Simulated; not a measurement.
# F8Li4Cs4, a composed functional: a self-consistent calculation at fixed positions

Program: an electronic-structure code (development build), plane waves with its own PAW datasets. The cell is a known structure type with other elements put in, at an estimated volume, with no exact symmetry. It was generated, and needn't be a real material.

## Input

Lengths are in Å, energies in eV and positions fractional. Keys for the starting density, mixing and convergence are left out.

```yaml
crystal:
  lattice:
    - [5.97905451, -0.22173717, -0.08353058]
    - [3.20425432, -5.64063767, -0.18531552]
    - [0.22872352, -0.2060055, -7.95504471]
  atoms:
    - { symbol: F, position: [0.656607, 0.679266, 0.745543] }
    - { symbol: F, position: [0.347398, 0.330604, 0.244709] }
    - { symbol: Li, position: [0.453756, 0.585714, 0.641126] }
    - { symbol: Li, position: [0.961814, 0.580315, 0.861277] }
    - { symbol: Li, position: [0.538874, 0.41437, 0.362917] }
    - { symbol: Li, position: [0.03642, 0.429744, 0.139026] }
    - { symbol: Cs, position: [0.660226, 0.182565, 0.922843] }
    - { symbol: Cs, position: [0.168093, 0.176411, 0.571544] }
    - { symbol: Cs, position: [0.346673, 0.819837, 0.068857] }
    - { symbol: Cs, position: [0.847106, 0.819801, 0.419904] }
    - { symbol: F, position: [0.157696, 0.70238, 0.749155] }
    - { symbol: F, position: [0.845302, 0.306528, 0.246997] }
    - { symbol: F, position: [0.591619, 0.297243, 0.575476] }
    - { symbol: F, position: [0.114937, 0.290644, 0.925053] }
    - { symbol: F, position: [0.407063, 0.703321, 0.4211] }
    - { symbol: F, position: [0.892085, 0.699705, 0.076371] }
kpoints:
  mp_grid: { grid: [4, 3, 3], shift: [0.0, 0.0, 0.0] }
magnetization:
  spin_polarized: false
scf:
  occupations: { method: gaussian, width: 0.0573 }
  lower_state_search: "off"
hamiltonian:
  pseudopotentials: { kind: paw }
  xc:
    exchange: { pbe: { weight: 1.0, kappa: 1.029, mu: 0.1057 } }
    correlation: { pbe: { weight: 1.0, beta: 0.0816 } }
basis:
  ecutwfc: 420
```

## Result

- Free energy: -29408.0671 eV per cell, -1838.0042 eV per atom (its zero depends on the PAW datasets)
- Energy extrapolated to zero smearing: -29408.0671 eV per cell
- Valence electrons: 104
- k-points at the start of the run: 19
- Spin: not polarised

Electrons near each atom are the smooth valence density's integral over a sphere (radii in Å: F 0.96, Li 1.40, Cs 1.40). The spheres may overlap, only waves up to 11 Å⁻¹ are summed, and the values aren't ionic charges.

| Atom | Electrons |
|---|---|
| F 1 | 6.69 |
| F 2 | 6.70 |
| Li 3 | 5.15 |
| Li 4 | 4.88 |
| Li 5 | 5.19 |
| Li 6 | 5.53 |
| Cs 7 | 6.71 |
| Cs 8 | 6.71 |
| Cs 9 | 6.72 |
| Cs 10 | 6.71 |
| F 11 | 6.71 |
| F 12 | 6.70 |
| F 13 | 6.74 |
| F 14 | 6.74 |
| F 15 | 6.73 |
| F 16 | 6.76 |

Long-wave Fourier components of the smooth valence density, as its integral over the cell times exp(-iG·r), in electrons:

| h k l | d, Å | Re | Im |
|---|---|---|---|
| 0 0 1 | 7.944 | 0.32 | -0.17 |
| 0 1 0 | 5.513 | -15.9 | 0.36 |
| 1 1 0 | 5.415 | 0.86 | 0.16 |
| 1 0 0 | 5.089 | -1.27 | -0.49 |
| 0 1 1 | 4.638 | -7.06 | 0.65 |
| 1 1 1 | 4.606 | -13.1 | -0.10 |
| 0 1 -1 | 4.427 | 6.87 | -1.27 |
| 1 1 -1 | 4.353 | -14.7 | -0.40 |
| 1 0 1 | 4.307 | 14.7 | -0.38 |
| 1 0 -1 | 4.264 | 13.0 | 0.40 |
| 0 0 2 | 3.972 | -1.12 | -0.38 |
| 0 1 2 | 3.301 | 9.96 | 0.16 |
| 1 1 2 | 3.299 | -2.42 | 0.30 |
| 1 2 0 | 3.237 | 1.96 | -0.58 |

This state isn't known to be the ground state.
